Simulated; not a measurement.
# Hf2TeBr6, PBE: a self-consistent calculation at fixed positions

Program: an electronic-structure code (development build), plane waves with its own PAW datasets. The cell is a known structure type with other elements put in, then strained and with its atoms displaced. It was generated, and needn't be a real material.

## Input

Lengths are in Å, energies in eV and positions fractional. Keys for the starting density, mixing and convergence are left out.

```yaml
crystal:
  lattice:
    - [-0.043712, 5.012559, 4.994003]
    - [4.927326, -0.042549, 4.99284]
    - [4.924165, 5.008235, -0.039389]
  atoms:
    - { symbol: Hf, position: [0.234939, 0.246325, 0.259472] }
    - { symbol: Hf, position: [0.785871, 0.723526, 0.760726] }
    - { symbol: Te, position: [0.001696, 0.995553, 0.989945] }
    - { symbol: Br, position: [0.742934, 0.252039, 0.244974], spin: 1.0 }
    - { symbol: Br, position: [0.222919, 0.750493, 0.255488] }
    - { symbol: Br, position: [0.239704, 0.746444, 0.768965] }
    - { symbol: Br, position: [0.745343, 0.221286, 0.776046] }
    - { symbol: Br, position: [0.244914, 0.243494, 0.772555] }
    - { symbol: Br, position: [0.74404, 0.786034, 0.232061] }
kpoints:
  mp_grid: { grid: [3, 3, 3], shift: [0.5, 0.5, 0.0] }
magnetization:
  spin_polarized: true
scf:
  occupations: { method: fermi_dirac, width: 0.0699 }
hamiltonian:
  pseudopotentials: { kind: paw }
  xc: pbe
basis:
  ecutwfc: 420
total_charge: -1.0
```

## Result

- Free energy: -55103.5287 eV per cell, -6122.6143 eV per atom (its zero depends on the PAW datasets)
- Energy extrapolated to zero smearing: -55103.4313 eV per cell
- Valence electrons: 111
- k-points at the start of the run: 14
- Spin: collinear
- Total spin moment of the cell: about 0.4 μB

Electrons near each atom are the smooth valence density's integral over a sphere (radii in Å: Hf 1.40, Te 1.40, Br 1.40). The spheres may overlap, only waves up to 11 Å⁻¹ are summed, and the values aren't ionic charges. The spin moments are the program's own, from other spheres that don't overlap.

| Atom | Electrons | Spin moment, μB |
|---|---|---|
| Hf 1 | 23.70 | -1.38 |
| Hf 2 | 23.72 | 1.54 |
| Te 3 | 14.70 | 0.00 |
| Br 4 | 6.18 | 0.01 |
| Br 5 | 6.21 | 0.00 |
| Br 6 | 6.29 | 0.00 |
| Br 7 | 6.26 | 0.00 |
| Br 8 | 6.20 | 0.00 |
| Br 9 | 6.29 | 0.00 |

Long-wave Fourier components of the smooth valence density, as its integral over the cell times exp(-iG·r), in electrons:

| h k l | d, Å | Re | Im |
|---|---|---|---|
| 1 0 0 | 5.789 | 21.5 | -0.52 |
| 0 1 0 | 5.787 | 12.4 | -0.04 |
| 0 0 1 | 5.782 | 16.4 | 0.65 |
| 1 1 1 | 5.722 | 10.1 | 1.18 |
| 1 0 1 | 5.031 | -20.2 | 6.52 |
| 1 1 0 | 5.013 | -21.0 | 2.01 |
| 0 1 1 | 4.947 | -21.0 | -0.99 |
| 0 1 -1 | 3.565 | 41.2 | 5.18 |
| 1 -1 0 | 3.544 | 39.7 | -5.85 |
| 2 1 1 | 3.538 | 39.9 | -3.48 |
| 1 0 -1 | 3.536 | 40.7 | -0.49 |
| 1 1 2 | 3.511 | 40.6 | -2.52 |
| 1 2 1 | 3.507 | 41.0 | 5.74 |
| 1 -1 1 | 3.040 | 17.0 | -1.22 |

This state isn't known to be the ground state.
